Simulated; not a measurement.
# Hf2Al2Er3, r2SCAN: a self-consistent calculation at fixed positions

Program: an electronic-structure code (development build), plane waves with its own PAW datasets. The cell is a known structure type with other elements put in, then strained and with its atoms displaced. It was generated, and needn't be a real material.

## Input

Lengths are in Å, energies in eV and positions fractional. Keys for the starting density, mixing and convergence are left out.

```yaml
crystal:
  lattice:
    - [-0.006164, 0.005915, 4.577946]
    - [4.138552, 0.010616, -0.005566]
    - [2.095889, 9.162819, -2.279914]
  atoms:
    - { symbol: Hf, position: [0.377356, 0.641721, 0.714961] }
    - { symbol: Hf, position: [0.642907, 0.383776, 0.301715] }
    - { symbol: Al, position: [0.440705, 0.010636, 0.885874] }
    - { symbol: Al, position: [0.559714, 0.954778, 0.136711] }
    - { symbol: Er, position: [0.016681, 0.463716, 0.003205] }
    - { symbol: Er, position: [0.140246, 0.782565, 0.372284] }
    - { symbol: Er, position: [0.83595, 0.127715, 0.648246] }
kpoints:
  mp_grid: { grid: [4, 5, 2], shift: [0.5, 0.5, 0.5] }
magnetization:
  spin_polarized: false
scf:
  occupations: { method: fermi_dirac }
  lower_state_search: standard
hamiltonian:
  pseudopotentials: { kind: paw }
  xc: r2scan
basis:
  ecutwfc: 500
```

## Result

- Free energy: -68834.2488 eV per cell, -9833.4641 eV per atom (its zero depends on the PAW datasets)
- Energy extrapolated to zero smearing: -68833.6834 eV per cell
- Valence electrons: 124
- k-points at the start of the run: 20
- Spin: not polarised

Electrons near each atom are the smooth valence density's integral over a sphere (radii in Å: Hf 1.40, Al 1.40, Er 1.40). The spheres may overlap, only waves up to 11 Å⁻¹ are summed, and the values aren't ionic charges.

| Atom | Electrons |
|---|---|
| Hf 1 | 24.07 |
| Hf 2 | 24.08 |
| Al 3 | 2.48 |
| Al 4 | 2.49 |
| Er 5 | 19.89 |
| Er 6 | 20.04 |
| Er 7 | 20.03 |

Long-wave Fourier components of the smooth valence density, as its integral over the cell times exp(-iG·r), in electrons:

| h k l | d, Å | Re | Im |
|---|---|---|---|
| 0 0 1 | 9.160 | -15.7 | 1.75 |
| 0 0 2 | 4.580 | -24.5 | 3.88 |
| 1 0 0 | 4.444 | 6.72 | 1.49 |
| 1 0 -1 | 4.439 | 0.95 | -0.22 |
| 0 1 1 | 4.041 | -23.0 | 2.09 |
| 0 1 0 | 4.032 | -26.8 | 3.16 |
| 1 0 1 | 3.668 | 17.5 | -6.36 |
| 1 0 -2 | 3.658 | 24.1 | -5.57 |
| 0 1 2 | 3.434 | -9.12 | -14.2 |
| 0 1 -1 | 3.418 | -10.0 | -15.0 |
| 1 -1 -1 | 3.074 | 47.5 | 2.94 |
| 1 1 0 | 3.066 | 46.2 | 3.16 |
| 0 0 3 | 3.054 | 63.5 | -9.50 |
| 1 -1 -2 | 2.916 | -52.1 | 4.05 |

This state isn't known to be the ground state.
